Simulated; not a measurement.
# Na4Sc2, PBEsol: a self-consistent calculation at fixed positions

Program: an electronic-structure code (development build), plane waves with its own PAW datasets. The cell is a known structure type with other elements put in, then strained and with its atoms displaced. It was generated, and needn't be a real material.

## Input

Lengths are in Å, energies in eV and positions fractional. Keys for the starting density, mixing and convergence are left out.

```yaml
crystal:
  lattice:
    - [0.07591, 3.934233, 3.951063]
    - [3.911204, -0.073651, 4.100623]
    - [3.832305, 4.004894, 0.005249]
  atoms:
    - { symbol: Na, position: [0.598453, 0.631377, 0.618691] }
    - { symbol: Na, position: [0.121704, 0.617645, 0.656099] }
    - { symbol: Na, position: [0.646175, 0.619976, 0.120447] }
    - { symbol: Na, position: [0.653146, 0.108613, 0.60757] }
    - { symbol: Sc, position: [0.978271, 0.001089, 0.01779] }
    - { symbol: Sc, position: [0.277615, 0.231863, 0.253024] }
kpoints:
  mp_grid: { grid: [4, 4, 4], shift: [0.5, 0.0, 0.0] }
magnetization:
  spin_polarized: false
scf:
  occupations: { method: fermi_dirac }
  lower_state_search: "off"
hamiltonian:
  pseudopotentials: { kind: paw }
  xc: pbesol
basis:
  ecutwfc: 420
```

## Result

- Free energy: -10121.9211 eV per cell, -1686.9868 eV per atom (its zero depends on the PAW datasets)
- Energy extrapolated to zero smearing: -10121.8097 eV per cell
- Valence electrons: 58
- k-points at the start of the run: 32
- Spin: not polarised

Electrons near each atom are the smooth valence density's integral over a sphere (radii in Å: Na 1.40, Sc 1.40). The spheres may overlap, only waves up to 11 Å⁻¹ are summed, and the values aren't ionic charges.

| Atom | Electrons |
|---|---|
| Na 1 | 8.55 |
| Na 2 | 8.54 |
| Na 3 | 8.55 |
| Na 4 | 8.56 |
| Sc 5 | 9.45 |
| Sc 6 | 9.45 |

Long-wave Fourier components of the smooth valence density, as its integral over the cell times exp(-iG·r), in electrons:

| h k l | d, Å | Re | Im |
|---|---|---|---|
| 0 1 0 | 4.677 | -1.14 | 2.81 |
| 1 1 1 | 4.568 | -3.63 | -0.57 |
| 0 0 1 | 4.553 | -2.16 | 1.82 |
| 1 0 0 | 4.450 | -2.97 | 4.47 |
| 1 1 0 | 4.019 | 0.18 | 1.54 |
| 1 0 1 | 4.005 | 3.21 | 1.71 |
| 0 1 1 | 3.832 | -3.07 | -1.71 |
| 0 1 -1 | 2.889 | 11.7 | 2.49 |
| 1 2 1 | 2.829 | 11.9 | -2.20 |
| 2 1 1 | 2.787 | 11.5 | -4.15 |
| 1 1 2 | 2.769 | 11.3 | -3.24 |
| 1 -1 0 | 2.768 | 11.3 | 1.37 |
| 1 0 -1 | 2.720 | 11.1 | -0.79 |
| 1 2 0 | 2.464 | 13.8 | 14.2 |

This state isn't known to be the ground state.
